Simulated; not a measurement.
# V2P2Na2O10, LDA: a self-consistent calculation at fixed positions

Program: an electronic-structure code (development build), plane waves with its own PAW datasets. The cell matches entry 1001468 of the Crystallography Open Database, at 1.030 times its volume per atom.

## Input

Lengths are in Å, energies in eV and positions fractional. Keys for the starting density, mixing and convergence are left out.

```yaml
crystal:
  lattice:
    - [6.593333, 0.0, 0.0]
    - [0.0, 8.546917, 0.0]
    - [-3.066542, 0.0, 6.505827]
  atoms:
    - { symbol: V, position: [0.7464, 0.2617, 0.0285] }
    - { symbol: V, position: [0.2536, 0.7617, 0.9715] }
    - { symbol: P, position: [0.2495, 0.4344, 0.2487] }
    - { symbol: P, position: [0.7505, 0.9344, 0.7513] }
    - { symbol: Na, position: [0.2473, 0.4129, 0.7167] }
    - { symbol: Na, position: [0.7527, 0.9129, 0.2833] }
    - { symbol: O, position: [0.7486, 0.1793, 0.7472] }
    - { symbol: O, position: [0.2514, 0.6793, 0.2528] }
    - { symbol: O, position: [0.8479, 0.0392, 0.1301] }
    - { symbol: O, position: [0.1521, 0.5392, 0.8699] }
    - { symbol: O, position: [0.0612, 0.3282, 0.0919] }
    - { symbol: O, position: [0.9388, 0.8282, 0.9081] }
    - { symbol: O, position: [0.6439, 0.463, 0.8664] }
    - { symbol: O, position: [0.3561, 0.963, 0.1336] }
    - { symbol: O, position: [0.4282, 0.1793, 0.8994] }
    - { symbol: O, position: [0.5718, 0.6793, 0.1006] }
kpoints:
  mp_grid: { grid: [3, 2, 3], shift: [0.5, 0.5, 0.0] }
magnetization:
  spin_polarized: false
scf:
  occupations: { method: fermi_dirac }
  lower_state_search: "off"
hamiltonian:
  pseudopotentials: { kind: paw }
  xc: lda
basis:
  ecutwfc: 420
```

## Result

- Free energy: -15639.2021 eV per cell, -977.4501 eV per atom (its zero depends on the PAW datasets)
- Energy extrapolated to zero smearing: -15639.0182 eV per cell
- Valence electrons: 114
- k-points at the start of the run: 5
- Spin: not polarised

Electrons near each atom are the smooth valence density's integral over a sphere (radii in Å: V 1.40, P 1.39, Na 1.40, O 0.95). The spheres may overlap, only waves up to 11 Å⁻¹ are summed, and the values aren't ionic charges.

| Atom | Electrons |
|---|---|
| V 1 | 12.21 |
| V 2 | 12.21 |
| P 3 | 5.09 |
| P 4 | 5.09 |
| Na 5 | 8.75 |
| Na 6 | 8.75 |
| O 7 | 5.36 |
| O 8 | 5.36 |
| O 9 | 5.46 |
| O 10 | 5.46 |
| O 11 | 5.73 |
| O 12 | 5.73 |
| O 13 | 5.32 |
| O 14 | 5.32 |
| O 15 | 5.32 |
| O 16 | 5.32 |

Long-wave Fourier components of the smooth valence density, as the integral over the cell of the density times exp(-iG·r), in electrons:

| h k l | d, Å | Re | Im |
|---|---|---|---|
| 0 0 1 | 6.506 | 53.3 | 0.00 |
| 1 0 0 | 5.964 | -0.79 | 0.00 |
| 1 0 -1 | 5.796 | -1.88 | 0.00 |
| 0 1 1 | 5.177 | 12.4 | -12.7 |
| 0 1 -1 | 5.177 | -12.4 | 12.7 |
| 1 1 0 | 4.891 | 16.2 | 22.1 |
| 1 -1 0 | 4.891 | -16.2 | 22.1 |
| 1 1 -1 | 4.797 | 30.2 | -4.02 |
| 1 -1 -1 | 4.797 | -30.2 | -4.02 |
| 0 2 0 | 4.274 | -9.21 | 11.7 |
| 1 0 1 | 3.683 | 3.51 | 0.00 |
| 0 2 1 | 3.572 | -16.5 | 0.51 |
| 0 2 -1 | 3.572 | -16.5 | 0.51 |
| 1 0 -2 | 3.565 | -1.65 | 0.00 |

This state isn't known to be the ground state.
